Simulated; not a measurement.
# Pb4Ru6Pd2, a composed functional: a self-consistent calculation at fixed positions

Program: an electronic-structure code (development build), plane waves with its own PAW datasets. The cell is a known structure type with other elements put in, at an estimated volume. It was generated, and needn't be a real material.

## Input

Lengths are in Å, energies in eV and positions fractional. Keys for the starting density, mixing and convergence are left out.

```yaml
crystal:
  lattice:
    - [3.002668, 5.200774, 0.0]
    - [-3.002668, 5.200774, 0.0]
    - [0.0, 0.0, 7.533122]
  atoms:
    - { symbol: Pb, position: [0.3333, 0.3334, 0.0] }
    - { symbol: Pb, position: [0.6666, 0.6667, 0.5] }
    - { symbol: Pb, position: [0.6667, 0.6666, 0.0] }
    - { symbol: Pb, position: [0.3334, 0.3333, 0.5] }
    - { symbol: Ru, position: [0.48, 0.51, 0.25] }
    - { symbol: Ru, position: [0.49, 0.99, 0.75] }
    - { symbol: Ru, position: [0.01, 0.48, 0.25] }
    - { symbol: Ru, position: [0.52, 0.49, 0.75] }
    - { symbol: Ru, position: [0.51, 0.01, 0.25] }
    - { symbol: Ru, position: [0.99, 0.52, 0.75] }
    - { symbol: Pd, position: [0.0, 0.0, 0.0] }
    - { symbol: Pd, position: [0.0, 0.0, 0.5] }
kpoints:
  mp_grid: { grid: [4, 4, 3], shift: [0.0, 0.0, 0.5] }
magnetization:
  spin_polarized: false
scf:
  occupations: { method: fermi_dirac }
  lower_state_search: "off"
hamiltonian:
  pseudopotentials: { kind: paw }
  xc: { exchange: r2scan, correlation: pbesol }
basis:
  ecutwfc: 500
```

## Result

- Free energy: -97105.2586 eV per cell, -8092.1049 eV per atom (its zero depends on the PAW datasets)
- Energy extrapolated to zero smearing: -97104.9494 eV per cell
- Valence electrons: 188
- k-points at the start of the run: 26
- Spin: not polarised

Electrons near each atom are the smooth valence density's integral over a sphere (radii in Å: Pb 1.40, Ru 1.40, Pd 1.40). The spheres may overlap, only waves up to 11 Å⁻¹ are summed, and the values aren't ionic charges.

| Atom | Electrons |
|---|---|
| Pb 1 | 12.57 |
| Pb 2 | 12.57 |
| Pb 3 | 12.57 |
| Pb 4 | 12.57 |
| Ru 5 | 15.31 |
| Ru 6 | 15.31 |
| Ru 7 | 15.31 |
| Ru 8 | 15.31 |
| Ru 9 | 15.31 |
| Ru 10 | 15.31 |
| Pd 11 | 16.87 |
| Pd 12 | 16.87 |

Long-wave Fourier components of the smooth valence density, as its integral over the cell times exp(-iG·r), in electrons:

| h k l | d, Å | Re | Im |
|---|---|---|---|
| 1 1 0 | 5.201 | -17.6 | 0.00 |
| 0 1 0 | 5.201 | -17.6 | 0.00 |
| 1 0 0 | 5.201 | -17.6 | 0.00 |
| 1 1 1 | 4.280 | 3.13 | 0.00 |
| 1 1 -1 | 4.280 | -3.13 | 0.00 |
| 0 1 1 | 4.280 | -3.15 | 0.00 |
| 0 1 -1 | 4.280 | 3.12 | 0.00 |
| 1 0 1 | 4.280 | -3.12 | 0.00 |
| 1 0 -1 | 4.280 | 3.15 | 0.00 |
| 0 0 2 | 3.767 | -5.50 | 0.00 |
| 1 1 2 | 3.051 | 27.9 | 0.00 |
| 1 1 -2 | 3.051 | 27.9 | 0.00 |
| 0 1 2 | 3.051 | 27.9 | 0.00 |
| 0 1 -2 | 3.051 | 27.9 | 0.00 |

This state isn't known to be the ground state.
